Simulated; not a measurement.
# B2GdSi3, r2SCAN: a self-consistent calculation at fixed positions

Program: an electronic-structure code (development build), plane waves with its own PAW datasets. The cell is a known structure type with other elements put in, at an estimated volume. It was generated, and needn't be a real material.

## Input

Lengths are in Å, energies in eV and positions fractional. Keys for the starting density, mixing and convergence are left out.

```yaml
crystal:
  lattice:
    - [5.509434, 0.0, 0.0]
    - [-2.754717, 4.771314, 0.0]
    - [0.0, 0.0, 3.173303]
  atoms:
    - { symbol: B, position: [0.3333, 0.6667, 0.0] }
    - { symbol: B, position: [0.6666, 0.3333, 0.0] }
    - { symbol: Gd, position: [0.0, 0.0, 0.0] }
    - { symbol: Si, position: [0.5, 0.0, 0.5] }
    - { symbol: Si, position: [0.5, 0.5, 0.5] }
    - { symbol: Si, position: [0.0, 0.5, 0.5] }
kpoints:
  mp_grid: { grid: [4, 4, 6], shift: [0.0, 0.0, 0.5] }
magnetization:
  spin_polarized: false
scf:
  occupations: { method: fermi_dirac, width: 0.0567 }
  lower_state_search: "off"
hamiltonian:
  pseudopotentials: { kind: paw }
  xc: r2scan
basis:
  ecutwfc: 500
```

## Result

- Free energy: -11566.4360 eV per cell, -1927.7393 eV per atom (its zero depends on the PAW datasets)
- Energy extrapolated to zero smearing: -11566.4018 eV per cell
- Valence electrons: 36
- k-points at the start of the run: 21
- Spin: not polarised

Electrons near each atom are the smooth valence density's integral over a sphere (radii in Å: B 1.15, Gd 1.40, Si 1.40). The spheres may overlap, only waves up to 11 Å⁻¹ are summed, and the values aren't ionic charges.

| Atom | Electrons |
|---|---|
| B 1 | 2.89 |
| B 2 | 2.89 |
| Gd 3 | 15.94 |
| Si 4 | 3.53 |
| Si 5 | 3.53 |
| Si 6 | 3.53 |

Long-wave Fourier components of the smooth valence density, as its integral over the cell times exp(-iG·r), in electrons:

| h k l | d, Å | Re | Im |
|---|---|---|---|
| 0 1 0 | 4.771 | 9.44 | 0.00 |
| 1 0 0 | 4.771 | 9.44 | 0.00 |
| 1 -1 0 | 4.771 | 9.44 | 0.00 |
| 0 0 1 | 3.173 | 10.5 | 0.00 |
| 1 1 0 | 2.755 | 11.4 | 0.00 |
| 1 -2 0 | 2.755 | 11.4 | 0.00 |
| 2 -1 0 | 2.755 | 11.4 | 0.00 |
| 0 1 1 | 2.642 | 8.87 | 0.00 |
| 0 1 -1 | 2.642 | 8.87 | 0.00 |
| 1 0 1 | 2.642 | 8.87 | 0.00 |
| 1 0 -1 | 2.642 | 8.87 | 0.00 |
| 1 -1 1 | 2.642 | 8.87 | 0.00 |
| 1 -1 -1 | 2.642 | 8.87 | 0.00 |
| 0 2 0 | 2.386 | 8.55 | 0.00 |

A later search on this cell and these settings reached a state 96 meV per atom lower, so the state above isn't the ground state.
